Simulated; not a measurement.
# O4PbBa2, r2SCAN: a self-consistent calculation at fixed positions

Program: an electronic-structure code (development build), plane waves with its own PAW datasets. The cell is a slab in vacuum. It was generated, and needn't be a real material.

## Input

Lengths are in Å, energies in eV and positions fractional. Keys for the starting density, mixing and convergence are left out.

```yaml
crystal:
  lattice:
    - [4.281171, 0.0, 0.0]
    - [-0.13345, -4.287156, 0.0]
    - [0.0, 0.0, 21.78321655]
  atoms:
    - { symbol: O, position: [0.520075, 0.84196, 0.60198293] }
    - { symbol: O, position: [0.011832, 0.342341, 0.60622767] }
    - { symbol: Pb, position: [0.521012, 0.357766, 0.60979133] }
    - { symbol: Ba, position: [0.432439, 0.392167, 0.39020867] }
    - { symbol: Ba, position: [0.985184, 0.8814, 0.5157524] }
    - { symbol: O, position: [0.493466, 0.383932, 0.50809821] }
    - { symbol: O, position: [0.947239, 0.913575, 0.39822538] }
kpoints:
  mp_grid: { grid: [4, 4, 1], shift: [0.5, 0.5, 0.0] }
magnetization:
  spin_polarized: false
scf:
  occupations: { method: fermi_dirac, width: 0.079 }
  lower_state_search: "off"
hamiltonian:
  pseudopotentials: { kind: paw }
  xc: r2scan
efield:
  axis: 3
  dipole_correction: true
basis:
  ecutwfc: 500
```

## Result

- Free energy: -26126.1439 eV per cell, -3732.3063 eV per atom (its zero depends on the PAW datasets)
- Energy extrapolated to zero smearing: -26126.1314 eV per cell
- Valence electrons: 58
- k-points at the start of the run: 8
- Spin: not polarised

Electrons near each atom are the smooth valence density's integral over a sphere (radii in Å: O 0.95, Pb 1.40, Ba 1.40). The spheres may overlap, only waves up to 11 Å⁻¹ are summed, and the values aren't ionic charges.

| Atom | Electrons |
|---|---|
| O 1 | 5.63 |
| O 2 | 5.62 |
| Pb 3 | 12.10 |
| Ba 4 | 7.32 |
| Ba 5 | 7.38 |
| O 6 | 5.59 |
| O 7 | 5.52 |

Long-wave Fourier components of the smooth valence density, as its integral over the cell times exp(-iG·r), in electrons:

| h k l | d, Å | Re | Im |
|---|---|---|---|
| 0 0 1 | 21.783 | -48.2 | 7.58 |
| 0 0 2 | 10.892 | 23.9 | -12.1 |
| 0 0 3 | 7.261 | 2.66 | 12.1 |
| 0 0 4 | 5.446 | -19.4 | -7.82 |
| 0 0 5 | 4.357 | 20.7 | 1.79 |
| 0 1 0 | 4.287 | -5.47 | -7.88 |
| 1 0 0 | 4.279 | -9.07 | 1.39 |
| 0 1 1 | 4.207 | 8.20 | 2.05 |
| 0 1 -1 | 4.207 | -0.15 | 9.69 |
| 1 0 1 | 4.199 | 5.58 | -6.79 |
| 1 0 -1 | 4.199 | 8.22 | 4.38 |
| 0 1 2 | 3.989 | -6.93 | 4.82 |
| 0 1 -2 | 3.989 | 5.65 | -6.94 |
| 1 0 2 | 3.983 | 0.18 | 9.36 |

This state isn't known to be the ground state.
